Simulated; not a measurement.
# Pb2Ag2Br2O2Rh3LuB, a composed functional: a self-consistent calculation at fixed positions

Program: an electronic-structure code (development build), plane waves with its own PAW datasets. The cell is a stack of two films. It was generated, and needn't be a real material.

## Input

Lengths are in Å, energies in eV and positions fractional. Keys for the starting density, mixing and convergence are left out.

```yaml
crystal:
  lattice:
    - [3.955177, 0.080372, -0.016603]
    - [0.080372, 4.017278, -0.07909]
    - [-0.065292, -0.311025, 15.685307]
  atoms:
    - { symbol: Pb, position: [0.885181, 0.365828, 0.079678] }
    - { symbol: Pb, position: [0.383993, 0.920729, 0.226863] }
    - { symbol: Ag, position: [0.863671, 0.369081, 0.382723] }
    - { symbol: Ag, position: [0.354536, 0.867879, 0.600414] }
    - { symbol: Br, position: [0.871458, 0.365709, 0.544565] }
    - { symbol: Br, position: [0.359481, 0.886798, 0.432717] }
    - { symbol: O, position: [0.383398, 0.396824, 0.142134] }
    - { symbol: O, position: [0.86486, 0.891091, 0.155031] }
    - { symbol: Rh, position: [0.082307, 0.812556, 0.897137] }
    - { symbol: Rh, position: [0.56957, 0.264519, 0.893731] }
    - { symbol: Rh, position: [0.566469, 0.779371, 0.760759] }
    - { symbol: Lu, position: [0.047047, 0.286047, 0.763618] }
    - { symbol: B, position: [0.554691, 0.791498, 0.896959] }
kpoints:
  mp_grid: { grid: [5, 5, 2], shift: [0.5, 0.0, 0.0] }
magnetization:
  spin_polarized: false
scf:
  occupations: { method: fermi_dirac }
  lower_state_search: "off"
hamiltonian:
  pseudopotentials: { kind: paw }
  xc: { exchange: { b88: 0.16, rpw86: 0.84 }, correlation: lyp }
basis:
  ecutwfc: 420
```

## Result

- Free energy: -80232.0608 eV per cell, -6171.6970 eV per atom (its zero depends on the PAW datasets)
- Energy extrapolated to zero smearing: -80231.9673 eV per cell
- Valence electrons: 171
- k-points at the start of the run: 26
- Spin: not polarised

Electrons near each atom are the smooth valence density's integral over a sphere (radii in Å: Pb 1.40, Ag 1.40, Br 1.40, O 0.95, Rh 1.40, Lu 1.40, B 1.15). The spheres may overlap, only waves up to 11 Å⁻¹ are summed, and the values aren't ionic charges.

| Atom | Electrons |
|---|---|
| Pb 1 | 12.02 |
| Pb 2 | 11.99 |
| Ag 3 | 17.94 |
| Ag 4 | 18.02 |
| Br 5 | 6.17 |
| Br 6 | 6.15 |
| O 7 | 5.68 |
| O 8 | 5.68 |
| Rh 9 | 16.65 |
| Rh 10 | 16.63 |
| Rh 11 | 16.43 |
| Lu 12 | 23.02 |
| B 13 | 3.70 |

Long-wave Fourier components of the smooth valence density, as its integral over the cell times exp(-iG·r), in electrons:

| h k l | d, Å | Re | Im |
|---|---|---|---|
| 0 0 1 | 15.676 | 11.4 | 31.3 |
| 0 0 2 | 7.838 | -22.0 | 16.1 |
| 0 0 3 | 5.225 | -24.8 | -9.59 |
| 0 1 0 | 4.013 | 4.57 | -8.20 |
| 1 0 0 | 3.953 | 5.16 | -1.24 |
| 0 1 -1 | 3.924 | 1.99 | -11.6 |
| 0 0 4 | 3.919 | -22.8 | 0.38 |
| 0 1 1 | 3.851 | -6.47 | 0.01 |
| 1 0 -1 | 3.839 | -6.44 | 6.06 |
| 1 0 1 | 3.826 | 13.6 | 4.44 |
| 0 1 -2 | 3.630 | -20.0 | 8.82 |
| 1 0 -2 | 3.539 | 15.1 | -4.26 |
| 1 0 2 | 3.519 | -12.1 | 16.8 |
| 0 1 2 | 3.516 | 7.12 | -8.45 |

This state isn't known to be the ground state.
